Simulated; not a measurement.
# F4Au2Rb2Na4, r2SCAN: a self-consistent calculation at fixed positions

Program: an electronic-structure code (development build), plane waves with its own PAW datasets. The cell is a known structure type with other elements put in, at an estimated volume. It was generated, and needn't be a real material.

## Input

Lengths are in Å, energies in eV and positions fractional. Keys for the starting density, mixing and convergence are left out.

```yaml
crystal:
  lattice:
    - [10.729399, 0.0, 0.0]
    - [0.0, 5.724578, 0.0]
    - [0.0, 0.0, 4.184633]
  atoms:
    - { symbol: F, position: [0.1442, 0.753, 0.0] }
    - { symbol: F, position: [0.8558, 0.247, 0.0] }
    - { symbol: F, position: [0.6442, 0.747, 0.5] }
    - { symbol: F, position: [0.3558, 0.253, 0.5] }
    - { symbol: Au, position: [0.0, 0.0, 0.0] }
    - { symbol: Au, position: [0.5, 0.5, 0.5] }
    - { symbol: Rb, position: [0.0, 0.5, 0.5] }
    - { symbol: Rb, position: [0.5, 0.0, 0.0] }
    - { symbol: Na, position: [0.2648, 0.3996, 0.0] }
    - { symbol: Na, position: [0.7352, 0.6004, 0.0] }
    - { symbol: Na, position: [0.7648, 0.1004, 0.5] }
    - { symbol: Na, position: [0.2352, 0.8996, 0.5] }
kpoints:
  mp_grid: { grid: [2, 3, 4], shift: [0.5, 0.5, 0.0] }
magnetization:
  spin_polarized: false
scf:
  occupations: { method: fermi_dirac, width: 0.0219 }
  lower_state_search: "off"
hamiltonian:
  pseudopotentials: { kind: paw }
  xc: r2scan
basis:
  ecutwfc: 500
```

## Result

- Free energy: -42080.1117 eV per cell, -3506.6760 eV per atom (its zero depends on the PAW datasets)
- Energy extrapolated to zero smearing: -42080.1106 eV per cell
- Valence electrons: 120
- k-points at the start of the run: 6
- Spin: not polarised

Electrons near each atom are the smooth valence density's integral over a sphere (radii in Å: F 0.96, Au 1.40, Rb 1.40, Na 1.40). The spheres may overlap, only waves up to 11 Å⁻¹ are summed, and the values aren't ionic charges.

| Atom | Electrons |
|---|---|
| F 1 | 6.73 |
| F 2 | 6.73 |
| F 3 | 6.73 |
| F 4 | 6.73 |
| Au 5 | 17.88 |
| Au 6 | 17.88 |
| Rb 7 | 7.48 |
| Rb 8 | 7.48 |
| Na 9 | 8.25 |
| Na 10 | 8.25 |
| Na 11 | 8.25 |
| Na 12 | 8.25 |

Long-wave Fourier components of the smooth valence density, as its integral over the cell times exp(-iG·r), in electrons:

| h k l | d, Å | Re | Im |
|---|---|---|---|
| 2 0 0 | 5.365 | 8.69 | 0.00 |
| 1 1 0 | 5.051 | 21.6 | 0.00 |
| 1 -1 0 | 5.051 | 21.6 | 0.00 |
| 2 1 0 | 3.914 | 26.8 | 0.00 |
| 2 -1 0 | 3.914 | -26.8 | 0.00 |
| 1 0 1 | 3.899 | 29.7 | 0.00 |
| 1 0 -1 | 3.899 | 29.7 | 0.00 |
| 0 1 1 | 3.378 | 13.1 | 0.00 |
| 0 1 -1 | 3.378 | 13.1 | 0.00 |
| 1 1 1 | 3.222 | 1.98 | 0.00 |
| 1 1 -1 | 3.222 | 1.98 | 0.00 |
| 1 -1 1 | 3.222 | -1.98 | 0.00 |
| 1 -1 -1 | 3.222 | -1.98 | 0.00 |
| 3 1 0 | 3.033 | 9.01 | 0.00 |

This state isn't known to be the ground state.
